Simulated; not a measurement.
# Ir4Dy4Sn4, PBE: a self-consistent calculation at fixed positions

Program: an electronic-structure code (development build), plane waves with its own PAW datasets. The cell is a known structure type with other elements put in, then strained and with its atoms displaced. It was generated, and needn't be a real material.

## Input

Lengths are in Å, energies in eV and positions fractional. Keys for the starting density, mixing and convergence are left out.

```yaml
crystal:
  lattice:
    - [7.380942, -0.115702, -0.027126]
    - [-0.072401, 4.603602, -0.026335]
    - [-0.029179, -0.045271, 7.975631]
  atoms:
    - { symbol: Ir, position: [0.201836, 0.238511, 0.086454] }
    - { symbol: Ir, position: [0.296892, 0.742483, 0.576442] }
    - { symbol: Ir, position: [0.700559, 0.235426, 0.401763] }
    - { symbol: Ir, position: [0.813067, 0.764075, 0.908857] }
    - { symbol: Dy, position: [0.997651, 0.262425, 0.703258] }
    - { symbol: Dy, position: [0.507217, 0.744956, 0.205994] }
    - { symbol: Dy, position: [0.496209, 0.226818, 0.794947] }
    - { symbol: Dy, position: [0.019857, 0.768426, 0.313002] }
    - { symbol: Sn, position: [0.299995, 0.263076, 0.416955] }
    - { symbol: Sn, position: [0.205204, 0.742039, 0.91767] }
    - { symbol: Sn, position: [0.800458, 0.254626, 0.094703] }
    - { symbol: Sn, position: [0.690295, 0.762289, 0.580639] }
kpoints:
  mp_grid: { grid: [3, 4, 3], shift: [0.5, 0.5, 0.5] }
magnetization:
  spin_polarized: false
scf:
  occupations: { method: fermi_dirac }
  lower_state_search: "off"
hamiltonian:
  pseudopotentials: { kind: paw }
  xc: pbe
basis:
  ecutwfc: 420
```

## Result

- Free energy: -114253.3173 eV per cell, -9521.1098 eV per atom (its zero depends on the PAW datasets)
- Energy extrapolated to zero smearing: -114251.7168 eV per cell
- Valence electrons: 204
- k-points at the start of the run: 18
- Spin: not polarised

Electrons near each atom are the smooth valence density's integral over a sphere (radii in Å: Ir 1.40, Dy 1.40, Sn 1.40). The spheres may overlap, only waves up to 11 Å⁻¹ are summed, and the values aren't ionic charges.

| Atom | Electrons |
|---|---|
| Ir 1 | 15.93 |
| Ir 2 | 16.00 |
| Ir 3 | 15.98 |
| Ir 4 | 15.88 |
| Dy 5 | 17.86 |
| Dy 6 | 17.87 |
| Dy 7 | 17.86 |
| Dy 8 | 17.89 |
| Sn 9 | 12.51 |
| Sn 10 | 12.44 |
| Sn 11 | 12.44 |
| Sn 12 | 12.43 |

Long-wave Fourier components of the smooth valence density, as its integral over the cell times exp(-iG·r), in electrons:

| h k l | d, Å | Re | Im |
|---|---|---|---|
| 0 0 1 | 7.975 | -2.93 | -1.86 |
| 1 0 0 | 7.378 | 0.17 | -2.57 |
| 1 0 -1 | 5.436 | 7.64 | -0.59 |
| 1 0 1 | 5.395 | 7.39 | 2.28 |
| 0 1 0 | 4.602 | 4.28 | 0.14 |
| 0 1 -1 | 4.006 | -9.33 | -2.00 |
| 0 0 2 | 3.987 | -7.09 | 3.89 |
| 0 1 1 | 3.966 | 10.9 | -2.56 |
| 1 -1 0 | 3.961 | -2.69 | 3.18 |
| 1 1 0 | 3.850 | 0.87 | 3.21 |
| 2 0 0 | 3.689 | -11.2 | -2.71 |
| 1 -1 1 | 3.556 | 7.65 | -4.25 |
| 1 -1 -1 | 3.539 | 7.58 | -0.04 |
| 1 0 -2 | 3.519 | 8.00 | -6.18 |

This state isn't known to be the ground state.
